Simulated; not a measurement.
# H4I6S2K2, a composed functional: a self-consistent calculation at fixed positions

Program: an electronic-structure code (development build), plane waves with its own PAW datasets. The cell is a slab in vacuum. It was generated, and needn't be a real material.

## Input

Lengths are in Å, energies in eV and positions fractional. Keys for the starting density, mixing and convergence are left out.

```yaml
crystal:
  lattice:
    - [4.789159, 0.0, 0.0]
    - [0.321741, 10.724641, 0.0]
    - [0.0, 0.0, 25.14784464]
  atoms:
    - { symbol: H, position: [0.496679, 0.783256, 0.65535386] }
    - { symbol: H, position: [0.93625, 0.205209, 0.47244425] }
    - { symbol: H, position: [0.480345, 0.641449, 0.63880027] }
    - { symbol: H, position: [0.941498, 0.342433, 0.45750931] }
    - { symbol: I, position: [0.407663, 0.026153, 0.51927856] }
    - { symbol: I, position: [0.888057, 0.965188, 0.33800113] }
    - { symbol: S, position: [0.476771, 0.729985, 0.62248314] }
    - { symbol: S, position: [0.930601, 0.262213, 0.44597968] }
    - { symbol: I, position: [0.036408, 0.443771, 0.66199887] }
    - { symbol: I, position: [0.477452, 0.537307, 0.49197958] }
    - { symbol: K, position: [0.974804, 0.75724, 0.56316696] }
    - { symbol: K, position: [0.413278, 0.237604, 0.38545249] }
    - { symbol: I, position: [0.249746, 0.239063, 0.59671603] }
    - { symbol: I, position: [0.698672, 0.744382, 0.41356517] }
kpoints:
  mp_grid: { grid: [4, 2, 1], shift: [0.0, 0.0, 0.0] }
magnetization:
  spin_polarized: false
scf:
  occupations: { method: fermi_dirac }
  lower_state_search: "off"
hamiltonian:
  pseudopotentials: { kind: paw }
  xc:
    exchange: { pbe: { weight: 1.0, kappa: 0.64, mu: 0.2362 } }
    correlation: pbe
efield:
  axis: 3
  dipole_correction: true
basis:
  ecutwfc: 420
```

## Result

- Free energy: -50075.6127 eV per cell, -3576.8295 eV per atom (its zero depends on the PAW datasets)
- Energy extrapolated to zero smearing: -50075.6026 eV per cell
- Valence electrons: 136
- k-points at the start of the run: 6
- Spin: not polarised

Electrons near each atom are the smooth valence density's integral over a sphere (radii in Å: H 0.66, I 1.40, S 1.32, K 1.40). The spheres may overlap, only waves up to 11 Å⁻¹ are summed, and the values aren't ionic charges.

| Atom | Electrons |
|---|---|
| H 1 | 1.19 |
| H 2 | 1.34 |
| H 3 | 1.15 |
| H 4 | 1.34 |
| I 5 | 15.05 |
| I 6 | 15.00 |
| S 7 | 6.34 |
| S 8 | 6.51 |
| I 9 | 15.03 |
| I 10 | 15.01 |
| K 11 | 7.85 |
| K 12 | 7.85 |
| I 13 | 14.95 |
| I 14 | 14.91 |

Long-wave Fourier components of the smooth valence density, as its integral over the cell times exp(-iG·r), in electrons:

| h k l | d, Å | Re | Im |
|---|---|---|---|
| 0 0 1 | 25.148 | -107 | 3.01 |
| 0 0 2 | 12.574 | 43.9 | -3.95 |
| 0 1 0 | 10.725 | 0.73 | -0.95 |
| 0 1 1 | 9.865 | 9.66 | -23.8 |
| 0 1 -1 | 9.865 | -10.4 | 23.5 |
| 0 0 3 | 8.383 | 8.31 | 2.48 |
| 0 1 2 | 8.160 | -13.6 | 23.8 |
| 0 1 -2 | 8.160 | 12.6 | -18.7 |
| 0 1 3 | 6.604 | 9.86 | 1.96 |
| 0 1 -3 | 6.604 | -7.44 | -10.4 |
| 0 0 4 | 6.287 | -21.3 | -0.19 |
| 0 1 4 | 5.424 | -3.44 | -29.2 |
| 0 1 -4 | 5.424 | 0.23 | 37.1 |
| 0 2 0 | 5.362 | -3.43 | 0.06 |

This state isn't known to be the ground state.
